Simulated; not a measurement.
# GeLiAl, a composed functional: a self-consistent calculation at fixed positions

Program: an electronic-structure code (development build), plane waves with its own PAW datasets. The cell matches entry 2014790 of the Crystallography Open Database, at 0.996 times its volume per atom.

## Input

Lengths are in Å, energies in eV and positions fractional. Keys for the starting density, mixing and convergence are left out.

```yaml
crystal:
  lattice:
    - [0.0, 2.985603, 2.985603]
    - [2.985603, 0.0, 2.985603]
    - [2.985603, 2.985603, 0.0]
  atoms:
    - { symbol: Ge, position: [0.5, 0.5, 0.5] }
    - { symbol: Li, position: [0.75, 0.75, 0.75] }
    - { symbol: Al, position: [0.25, 0.25, 0.25] }
kpoints:
  mp_grid: { grid: [3, 3, 3], shift: [0, 0, 0] }
magnetization:
  spin_polarized: false
scf:
  occupations: { method: fermi_dirac }
hamiltonian:
  pseudopotentials: { kind: paw }
  xc: { preset: r2scan0, exx: 0.158 }
basis:
  ecutwfc: 500
```

## Result

The hybrid ran on the mesh above. Its free energy and density were then corrected to a 5×5×5 mesh, by adding the change that an r2SCAN run showed between the two meshes.

- Free energy: -5048.7708 eV per cell, -1682.9236 eV per atom (its zero depends on the PAW datasets)
- Valence electrons: 20
- k-points at the start of the run: 4
- Spin: not polarised

Electrons near each atom are the smooth valence density's integral over a sphere (radii in Å: Ge 1.40, Li 1.40, Al 1.40). The spheres may overlap, only waves up to 11 Å⁻¹ are summed, and the values aren't ionic charges.

| Atom | Electrons |
|---|---|
| Ge 1 | 13.30 |
| Li 2 | 2.93 |
| Al 3 | 2.08 |

Long-wave Fourier components of the smooth valence density, as its integral over the cell times exp(-iG·r), in electrons:

| h k l | d, Å | Re | Im |
|---|---|---|---|
| 1 1 1 | 3.447 | -10.5 | -1.20 |
| 0 1 0 | 3.447 | -10.5 | 1.20 |
| 1 0 0 | 3.447 | -10.5 | 1.20 |
| 0 0 1 | 3.447 | -10.5 | 1.20 |
| 0 1 1 | 2.986 | 7.43 | 0.00 |
| 1 0 1 | 2.986 | 7.43 | 0.00 |
| 1 1 0 | 2.986 | 7.43 | 0.00 |
| 1 1 2 | 2.111 | 8.99 | 0.00 |
| 1 2 1 | 2.111 | 8.99 | 0.00 |
| 1 -1 0 | 2.111 | 8.99 | 0.00 |
| 2 1 1 | 2.111 | 8.99 | 0.00 |
| 0 1 -1 | 2.111 | 8.99 | 0.00 |
| 1 0 -1 | 2.111 | 8.99 | 0.00 |
| 1 2 2 | 1.800 | -6.56 | 1.59 |

This state isn't known to be the ground state.
